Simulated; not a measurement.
# H2Sn2Ga2Ca2, HSE06: a self-consistent calculation at fixed positions

Program: an electronic-structure code (development build), plane waves with its own PAW datasets. The cell is strained, with displaced atoms. It was generated, and needn't be a real material.

## Input

Lengths are in Å, energies in eV and positions fractional. Keys for the starting density, mixing and convergence are left out.

```yaml
crystal:
  lattice:
    - [6.660371, 3.891896, -0.012812]
    - [-2.222698, 3.896355, 0.008649]
    - [-0.012156, 0.004295, 4.97499]
  atoms:
    - { symbol: H, position: [0.330315, 0.968521, 0.998228] }
    - { symbol: H, position: [0.843058, 0.556372, 0.984887] }
    - { symbol: Sn, position: [0.163632, 0.501867, 0.446179] }
    - { symbol: Sn, position: [0.666751, 0.988404, 0.481621] }
    - { symbol: Ga, position: [0.32789, 0.00307, 0.593881] }
    - { symbol: Ga, position: [0.845682, 0.494773, 0.627791] }
    - { symbol: Ca, position: [0.993156, 0.005626, 0.952507] }
    - { symbol: Ca, position: [0.488516, 0.494047, 0.961358] }
kpoints:
  mp_grid: { grid: [2, 3, 2], shift: [0, 0, 0] }
magnetization:
  spin_polarized: false
scf:
  occupations: { method: fermi_dirac, width: 0.0701 }
hamiltonian:
  pseudopotentials: { kind: paw }
  xc: hse06
basis:
  ecutwfc: 420
```

## Result

The hybrid ran on the mesh above. Its free energy and density were then corrected to a 3×4×4 mesh, by adding the change that a PBE run showed between the two meshes.

- Free energy: -23293.4726 eV per cell, -2911.6841 eV per atom (its zero depends on the PAW datasets)
- Valence electrons: 76
- k-points at the start of the run: 8
- Spin: not polarised

Electrons near each atom are the smooth valence density's integral over a sphere (radii in Å: H 0.66, Sn 1.40, Ga 1.40, Ca 1.40). The spheres may overlap, only waves up to 11 Å⁻¹ are summed, and the values aren't ionic charges.

| Atom | Electrons |
|---|---|
| H 1 | 0.60 |
| H 2 | 0.64 |
| Sn 3 | 12.37 |
| Sn 4 | 12.30 |
| Ga 5 | 12.05 |
| Ga 6 | 12.15 |
| Ca 7 | 8.36 |
| Ca 8 | 8.31 |

Long-wave Fourier components of the smooth valence density, as its integral over the cell times exp(-iG·r), in electrons:

| h k l | d, Å | Re | Im |
|---|---|---|---|
| 1 0 0 | 7.714 | 1.45 | -0.86 |
| 0 0 1 | 4.975 | -22.2 | 13.4 |
| 0 1 0 | 4.486 | 0.05 | 0.29 |
| 1 0 -1 | 4.187 | 3.04 | 0.10 |
| 1 0 1 | 4.174 | -2.96 | 1.66 |
| 1 1 0 | 3.895 | -8.86 | -1.27 |
| 1 -1 0 | 3.860 | -7.79 | -0.70 |
| 2 0 0 | 3.857 | -6.65 | 3.71 |
| 0 1 1 | 3.338 | -1.23 | 0.28 |
| 0 1 -1 | 3.325 | -2.26 | -0.98 |
| 1 1 1 | 3.070 | 38.9 | -3.09 |
| 1 1 -1 | 3.064 | 12.6 | -0.90 |
| 1 -1 -1 | 3.057 | 12.1 | -1.47 |
| 2 0 -1 | 3.053 | 38.5 | 4.71 |

This state isn't known to be the ground state.
